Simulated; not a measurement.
# Ba4Ge2O8, PBE: a self-consistent calculation at fixed positions

Program: an electronic-structure code (development build), plane waves with its own PAW datasets. The cell is a known structure type with other elements put in, then strained and with its atoms displaced. It was generated, and needn't be a real material.

## Input

Lengths are in Å, energies in eV and positions fractional. Keys for the starting density, mixing and convergence are left out.

```yaml
crystal:
  lattice:
    - [-3.60581, -0.006952, 5.870256]
    - [3.332877, 0.019718, 5.708027]
    - [3.495464, 6.732666, -0.073683]
  atoms:
    - { symbol: Ba, position: [0.466273, 0.497552, 0.255603] }
    - { symbol: Ba, position: [0.742195, 0.789596, 0.224007] }
    - { symbol: Ba, position: [0.489087, 0.523713, 0.736517] }
    - { symbol: Ba, position: [0.22682, 0.225931, 0.748744] }
    - { symbol: Ge, position: [0.131737, 0.112516, 0.25764] }
    - { symbol: Ge, position: [0.89128, 0.849541, 0.764083] }
    - { symbol: O, position: [0.327362, 0.161596, 0.08899] }
    - { symbol: O, position: [0.135623, 0.290401, 0.423606] }
    - { symbol: O, position: [0.222188, 0.81147, 0.392673] }
    - { symbol: O, position: [0.804224, 0.231203, 0.11283] }
    - { symbol: O, position: [0.675389, 0.888551, 0.892429] }
    - { symbol: O, position: [0.824588, 0.687242, 0.588751] }
    - { symbol: O, position: [0.739378, 0.218583, 0.591023] }
    - { symbol: O, position: [0.221124, 0.759278, 0.898064] }
kpoints:
  mp_grid: { grid: [3, 4, 3], shift: [0.5, 0.5, 0.5] }
magnetization:
  spin_polarized: false
scf:
  occupations: { method: fermi_dirac }
  lower_state_search: "off"
hamiltonian:
  pseudopotentials: { kind: paw }
  xc: pbe
basis:
  ecutwfc: 420
```

## Result

- Free energy: -36935.9492 eV per cell, -2638.2821 eV per atom (its zero depends on the PAW datasets)
- Energy extrapolated to zero smearing: -36935.9492 eV per cell
- Valence electrons: 116
- k-points at the start of the run: 18
- Spin: not polarised

Electrons near each atom are the smooth valence density's integral over a sphere (radii in Å: Ba 1.40, Ge 1.40, O 0.95). The spheres may overlap, only waves up to 11 Å⁻¹ are summed, and the values aren't ionic charges.

| Atom | Electrons |
|---|---|
| Ba 1 | 7.47 |
| Ba 2 | 7.51 |
| Ba 3 | 7.45 |
| Ba 4 | 7.54 |
| Ge 5 | 13.80 |
| Ge 6 | 13.20 |
| O 7 | 5.59 |
| O 8 | 5.65 |
| O 9 | 5.75 |
| O 10 | 5.59 |
| O 11 | 5.65 |
| O 12 | 5.57 |
| O 13 | 5.60 |
| O 14 | 5.61 |

Long-wave Fourier components of the smooth valence density, as its integral over the cell times exp(-iG·r), in electrons:

| h k l | d, Å | Re | Im |
|---|---|---|---|
| 0 0 1 | 6.719 | -0.25 | 0.20 |
| 1 1 0 | 5.784 | 0.56 | -0.23 |
| 1 0 -1 | 5.546 | 7.14 | 0.34 |
| 1 0 0 | 5.523 | 9.11 | -2.35 |
| 0 1 1 | 5.362 | -7.70 | -0.68 |
| 0 1 0 | 5.331 | 13.3 | 0.78 |
| 1 1 1 | 4.389 | -24.6 | 1.69 |
| 1 1 -1 | 4.378 | 21.8 | 6.62 |
| 1 0 -2 | 3.615 | -23.0 | -1.77 |
| 1 0 1 | 3.596 | -20.9 | 0.37 |
| 0 1 2 | 3.565 | -22.0 | 0.47 |
| 0 1 -1 | 3.538 | 23.6 | 4.22 |
| 1 -1 -1 | 3.466 | -2.80 | 2.17 |
| 0 0 2 | 3.360 | -22.9 | 1.06 |

This state isn't known to be the ground state.
